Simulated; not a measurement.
# TbHg2ClO4, a composed functional: a self-consistent calculation at fixed positions

Program: an electronic-structure code (development build), plane waves with its own PAW datasets. The cell is a known structure type with other elements put in, at an estimated volume. It was generated, and needn't be a real material.

## Input

Lengths are in Å, energies in eV and positions fractional. Keys for the starting density, mixing and convergence are left out.

```yaml
crystal:
  lattice:
    - [3.801144, 0.0, 0.0]
    - [0.0, 3.801144, 0.0]
    - [0.0, 0.0, 8.770584]
  atoms:
    - { symbol: Tb, position: [0.0, 0.0, 0.0] }
    - { symbol: Hg, position: [0.5, 0.5, 0.7182] }
    - { symbol: Hg, position: [0.5, 0.5, 0.2818] }
    - { symbol: Cl, position: [0.0, 0.0, 0.5] }
    - { symbol: O, position: [0.5, 0.0, 0.842] }
    - { symbol: O, position: [0.0, 0.5, 0.842] }
    - { symbol: O, position: [0.5, 0.0, 0.158] }
    - { symbol: O, position: [0.0, 0.5, 0.158] }
kpoints:
  mp_grid: { grid: [5, 5, 2], shift: [0.0, 0.0, 0.5] }
magnetization:
  spin_polarized: false
scf:
  occupations: { method: gaussian, width: 0.0383 }
  lower_state_search: standard
hamiltonian:
  pseudopotentials: { kind: paw }
  xc: { exchange: r2scan, correlation: pbesol }
total_charge: -2
basis:
  ecutwfc: 500
```

## Result

- Free energy: -40992.4843 eV per cell, -5124.0605 eV per atom (its zero depends on the PAW datasets)
- Energy extrapolated to zero smearing: -40992.4835 eV per cell
- Valence electrons: 92
- k-points at the start of the run: 25 (the crystal's symmetry wasn't imposed)
- Spin: not polarised

Electrons near each atom are the smooth valence density's integral over a sphere (radii in Å: Tb 1.40, Hg 1.40, Cl 1.28, O 0.95). The spheres may overlap, only waves up to 11 Å⁻¹ are summed, and the values aren't ionic charges.

| Atom | Electrons |
|---|---|
| Tb 1 | 17.00 |
| Hg 2 | 18.75 |
| Hg 3 | 18.75 |
| Cl 4 | 6.29 |
| O 5 | 5.78 |
| O 6 | 5.78 |
| O 7 | 5.78 |
| O 8 | 5.78 |

Long-wave Fourier components of the smooth valence density, as its integral over the cell times exp(-iG·r), in electrons:

| h k l | d, Å | Re | Im |
|---|---|---|---|
| 0 0 1 | 8.771 | 16.6 | 0.00 |
| 0 0 2 | 4.385 | -18.1 | 0.00 |
| 0 1 0 | 3.801 | -11.1 | 0.00 |
| 1 0 0 | 3.801 | -11.1 | 0.00 |
| 0 1 1 | 3.488 | 14.2 | 0.00 |
| 0 1 -1 | 3.488 | 14.2 | 0.00 |
| 1 0 1 | 3.488 | 14.2 | 0.00 |
| 1 0 -1 | 3.488 | 14.2 | 0.00 |
| 0 0 3 | 2.924 | 4.09 | 0.00 |
| 0 1 2 | 2.872 | 36.8 | 0.00 |
| 0 1 -2 | 2.872 | 36.8 | 0.00 |
| 1 0 2 | 2.872 | 36.8 | 0.00 |
| 1 0 -2 | 2.872 | 36.8 | 0.00 |
| 1 1 0 | 2.688 | 19.3 | 0.00 |

This state isn't known to be the ground state.
